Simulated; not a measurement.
# SnSe4SrLi2, PBE with spin-orbit coupling: a self-consistent calculation at fixed positions

Program: an electronic-structure code (development build), plane waves with its own PAW datasets. The cell is a known structure type with other elements put in, then strained and with its atoms displaced. It was generated, and needn't be a real material.

## Input

Lengths are in Å, energies in eV and positions fractional. Keys for the starting density, mixing and convergence are left out.

```yaml
crystal:
  lattice:
    - [-3.638232, 3.50089, 4.320017]
    - [3.509335, -3.425407, 4.147517]
    - [3.735062, 3.522238, -4.256308]
  atoms:
    - { symbol: Sn, position: [0.491448, 0.498504, 0.983653] }
    - { symbol: Se, position: [0.139938, 0.538541, 0.99363] }
    - { symbol: Se, position: [0.467522, 0.44396, 0.608623] }
    - { symbol: Se, position: [0.52861, 0.145809, 0.005826] }
    - { symbol: Se, position: [0.842996, 0.845064, 0.36739] }
    - { symbol: Sr, position: [0.003423, 0.009828, 0.992691] }
    - { symbol: Li, position: [0.744889, 0.246106, 0.495987] }
    - { symbol: Li, position: [0.255418, 0.741535, 0.494534] }
kpoints:
  mp_grid: { grid: [4, 4, 4], shift: [0.0, 0.0, 0.5] }
magnetization:
  noncollinear: true
  spin_orbit: true
scf:
  occupations: { method: fermi_dirac, width: 0.0393 }
hamiltonian:
  pseudopotentials: { kind: paw_fr }
  xc: pbe
basis:
  ecutwfc: 420
```

## Result

- Free energy: -31865.5491 eV per cell, -3983.1936 eV per atom (its zero depends on the PAW datasets)
- Energy extrapolated to zero smearing: -31865.5491 eV per cell
- Valence electrons: 94
- k-points at the start of the run: 32
- Spin: spinor wavefunctions, with every site's spin moment under 0.01 μB

Electrons near each atom are the smooth valence density's integral over a sphere (radii in Å: Sn 1.40, Se 1.40, Sr 1.40, Li 1.40). The spheres may overlap, only waves up to 11 Å⁻¹ are summed, and the values aren't ionic charges.

| Atom | Electrons |
|---|---|
| Sn 1 | 12.71 |
| Se 2 | 15.13 |
| Se 3 | 15.21 |
| Se 4 | 15.16 |
| Se 5 | 15.16 |
| Sr 6 | 7.91 |
| Li 7 | 2.62 |
| Li 8 | 2.50 |

Long-wave Fourier components of the smooth valence density, as its integral over the cell times exp(-iG·r), in electrons:

| h k l | d, Å | Re | Im |
|---|---|---|---|
| 1 0 -1 | 5.587 | -14.4 | -0.40 |
| 1 0 0 | 5.454 | -15.1 | -0.20 |
| 0 1 0 | 5.420 | -14.5 | -1.59 |
| 0 1 -1 | 5.355 | -15.3 | 3.49 |
| 0 0 1 | 5.111 | 21.2 | -0.17 |
| 1 -1 0 | 4.972 | 19.5 | -1.98 |
| 1 1 -1 | 4.232 | -9.41 | -2.01 |
| 1 -1 -1 | 3.620 | -18.3 | 0.97 |
| 1 -1 1 | 3.510 | -16.8 | 0.62 |
| 2 0 -1 | 3.278 | 15.7 | -36.3 |
| 1 1 -2 | 3.272 | 14.3 | 32.7 |
| 1 1 0 | 3.247 | 12.6 | 37.6 |
| 0 2 -1 | 3.170 | 17.2 | -39.4 |
| 1 0 -2 | 3.057 | 0.36 | -25.3 |

This state isn't known to be the ground state.
